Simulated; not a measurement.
# ZrBr2, PBEsol: a self-consistent calculation at fixed positions

Program: an electronic-structure code (development build), plane waves with its own PAW datasets. The cell is a known structure type with other elements put in, at an estimated volume. It was generated, and needn't be a real material.

## Input

Lengths are in Å, energies in eV and positions fractional. Keys for the starting density, mixing and convergence are left out.

```yaml
crystal:
  lattice:
    - [0.015281, -1.992697, 3.232747]
    - [1.090011, -1.668218, -3.232747]
    - [5.525404, 1.668218, 3.232747]
  atoms:
    - { symbol: Zr, position: [0.0, 0.0, 0.0] }
    - { symbol: Br, position: [0.75, 0.25, 0.75] }
    - { symbol: Br, position: [0.25, 0.75, 0.25] }
kpoints:
  mp_grid: { grid: [6, 6, 3], shift: [0.0, 0.0, 0.0] }
magnetization:
  spin_polarized: false
scf:
  occupations: { method: fermi_dirac }
  lower_state_search: "off"
hamiltonian:
  pseudopotentials: { kind: paw }
  xc: pbesol
basis:
  ecutwfc: 420
```

## Result

- Free energy: -9604.8783 eV per cell, -3201.6261 eV per atom (its zero depends on the PAW datasets)
- Energy extrapolated to zero smearing: -9604.8472 eV per cell
- Valence electrons: 26
- k-points at the start of the run: 34
- Spin: not polarised

Electrons near each atom are the smooth valence density's integral over a sphere (radii in Å: Zr 1.40, Br 1.40). The spheres may overlap, only waves up to 11 Å⁻¹ are summed, and the values aren't ionic charges.

| Atom | Electrons |
|---|---|
| Zr 1 | 10.12 |
| Br 2 | 6.20 |
| Br 3 | 6.20 |

Long-wave Fourier components of the smooth valence density, as the integral over the cell of the density times exp(-iG·r), in electrons:

| h k l | d, Å | Re | Im |
|---|---|---|---|
| 0 0 1 | 6.240 | 9.88 | 0.00 |
| 1 0 0 | 3.253 | 6.47 | 0.00 |
| 0 1 0 | 3.253 | 6.47 | 0.00 |
| 1 -1 1 | 3.233 | 6.42 | 0.00 |
| 0 0 2 | 3.120 | 0.10 | 0.00 |
| 0 1 -1 | 3.116 | 0.12 | 0.00 |
| 1 0 1 | 3.116 | 0.12 | 0.00 |
| 1 -1 0 | 3.095 | 0.15 | 0.00 |
| 0 1 1 | 2.698 | 9.70 | 0.00 |
| 1 0 -1 | 2.698 | 9.70 | 0.00 |
| 1 -1 2 | 2.689 | 9.62 | 0.00 |
| 1 0 2 | 2.478 | 4.58 | 0.00 |
| 0 1 -2 | 2.478 | 4.58 | 0.00 |
| 1 -1 -1 | 2.466 | 4.54 | 0.00 |

This state isn't known to be the ground state.
